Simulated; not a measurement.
# Pb2Ag2Ga2O2, a composed functional: a self-consistent calculation at fixed positions

Program: an electronic-structure code (development build), plane waves with its own PAW datasets. The cell is disordered. It was generated, and needn't be a real material.

## Input

Lengths are in Å, energies in eV and positions fractional. Keys for the starting density, mixing and convergence are left out.

```yaml
crystal:
  lattice:
    - [5.674677, 0.100998, 1.376013]
    - [1.321338, 5.812823, 0.211328]
    - [0.076751, 0.183723, 5.098322]
  atoms:
    - { symbol: Pb, position: [0.853439, 0.18838, 0.532178] }
    - { symbol: Pb, position: [0.393594, 0.613635, 0.506695] }
    - { symbol: Ag, position: [0.761886, 0.543478, 0.970514] }
    - { symbol: Ag, position: [0.549845, 0.042001, 0.187949] }
    - { symbol: Ga, position: [0.882157, 0.710271, 0.428307] }
    - { symbol: Ga, position: [0.248402, 0.463699, 0.053637] }
    - { symbol: O, position: [0.205363, 0.864054, 0.158486] }
    - { symbol: O, position: [0.210696, 0.253717, 0.69324] }
kpoints:
  mp_grid: { grid: [3, 3, 4], shift: [0.5, 0.0, 0.5] }
magnetization:
  spin_polarized: false
scf:
  occupations: { method: fermi_dirac }
  lower_state_search: "off"
hamiltonian:
  pseudopotentials: { kind: paw }
  xc: { exchange: r2scan, correlation: pbe }
basis:
  ecutwfc: 500
```

## Result

- Free energy: -47755.8276 eV per cell, -5969.4784 eV per atom (its zero depends on the PAW datasets)
- Energy extrapolated to zero smearing: -47755.7981 eV per cell
- Valence electrons: 104
- k-points at the start of the run: 18
- Spin: not polarised

Electrons near each atom are the smooth valence density's integral over a sphere (radii in Å: Pb 1.40, Ag 1.40, Ga 1.40, O 0.95). The spheres may overlap, only waves up to 11 Å⁻¹ are summed, and the values aren't ionic charges.

| Atom | Electrons |
|---|---|
| Pb 1 | 11.84 |
| Pb 2 | 11.94 |
| Ag 3 | 17.94 |
| Ag 4 | 17.87 |
| Ga 5 | 11.90 |
| Ga 6 | 11.79 |
| O 7 | 5.46 |
| O 8 | 5.44 |

Long-wave Fourier components of the smooth valence density, as its integral over the cell times exp(-iG·r), in electrons:

| h k l | d, Å | Re | Im |
|---|---|---|---|
| 0 1 0 | 5.789 | -14.7 | 4.22 |
| 1 0 0 | 5.502 | -5.15 | 9.15 |
| 0 0 1 | 4.939 | 2.40 | -17.2 |
| 1 1 0 | 4.544 | -10.4 | 3.56 |
| 1 0 1 | 4.214 | -8.53 | 8.90 |
| 0 1 1 | 3.784 | -1.30 | -16.0 |
| 1 1 1 | 3.760 | -2.12 | 4.14 |
| 0 1 -1 | 3.731 | -18.5 | 11.1 |
| 1 -1 0 | 3.597 | -5.17 | 0.97 |
| 1 0 -1 | 3.302 | -8.70 | -11.9 |
| 1 -1 1 | 3.137 | -8.53 | 2.27 |
| 1 1 -1 | 3.041 | -27.8 | -11.1 |
| 0 2 0 | 2.895 | 12.3 | -20.5 |
| 1 2 0 | 2.845 | -1.02 | 6.68 |

This state isn't known to be the ground state.
